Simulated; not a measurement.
# Be2Co2, r2SCANh: a self-consistent calculation at fixed positions

Program: an electronic-structure code (development build), plane waves with its own PAW datasets. The cell is strained, with displaced atoms. It was generated, and needn't be a real material.

## Input

Lengths are in Å, energies in eV and positions fractional. Keys for the starting density, mixing and convergence are left out.

```yaml
crystal:
  lattice:
    - [2.759486, -0.004325, -2.77038]
    - [0.043737, 2.662125, 0.048062]
    - [2.663842, 0.091798, 2.674736]
  atoms:
    - { symbol: Be, position: [0.953867, 0.911199, 0.017615] }
    - { symbol: Be, position: [0.467039, 0.027383, 0.475568] }
    - { symbol: Co, position: [0.962078, 0.512203, 0.583716] }
    - { symbol: Co, position: [0.602033, 0.457292, 0.009702] }
kpoints:
  mp_grid: { grid: [3, 5, 4], shift: [0, 0, 0] }
magnetization:
  spin_polarized: false
scf:
  occupations: { method: fermi_dirac, width: 0.0351 }
hamiltonian:
  pseudopotentials: { kind: paw }
  xc: r2scanh
basis:
  ecutwfc: 500
```

## Result

The hybrid ran on the mesh above. Its free energy and density were then corrected to a 5×7×5 mesh, by adding the change that an r2SCAN run showed between the two meshes.

- Free energy: -10445.1245 eV per cell, -2611.2811 eV per atom (its zero depends on the PAW datasets)
- Valence electrons: 38
- k-points at the start of the run: 31
- Spin: not polarised

Electrons near each atom are the smooth valence density's integral over a sphere (radii in Å: Be 1.31, Co 1.39). The spheres may overlap, only waves up to 11 Å⁻¹ are summed, and the values aren't ionic charges.

| Atom | Electrons |
|---|---|
| Be 1 | 3.16 |
| Be 2 | 2.17 |
| Co 3 | 17.18 |
| Co 4 | 17.36 |

Long-wave Fourier components of the smooth valence density, as its integral over the cell times exp(-iG·r), in electrons:

| h k l | d, Å | Re | Im |
|---|---|---|---|
| 1 0 0 | 3.910 | 2.43 | 12.0 |
| 0 0 1 | 3.772 | 1.92 | 5.92 |
| 1 0 -1 | 2.720 | -17.8 | -1.49 |
| 1 0 1 | 2.709 | -19.7 | 11.5 |
| 0 1 0 | 2.660 | -22.4 | -2.06 |
| 0 1 1 | 2.225 | -1.66 | -7.96 |
| 1 -1 0 | 2.201 | -3.47 | -11.5 |
| 1 1 0 | 2.197 | -0.65 | -5.32 |
| 0 1 -1 | 2.125 | -0.45 | 1.25 |
| 2 0 0 | 1.955 | 10.9 | -4.61 |
| 1 -1 -1 | 1.937 | 12.3 | -0.06 |
| 1 1 1 | 1.931 | 17.0 | -7.15 |
| 0 0 2 | 1.886 | 13.5 | -8.95 |
| 1 1 -1 | 1.868 | 15.4 | 2.92 |

This state isn't known to be the ground state.
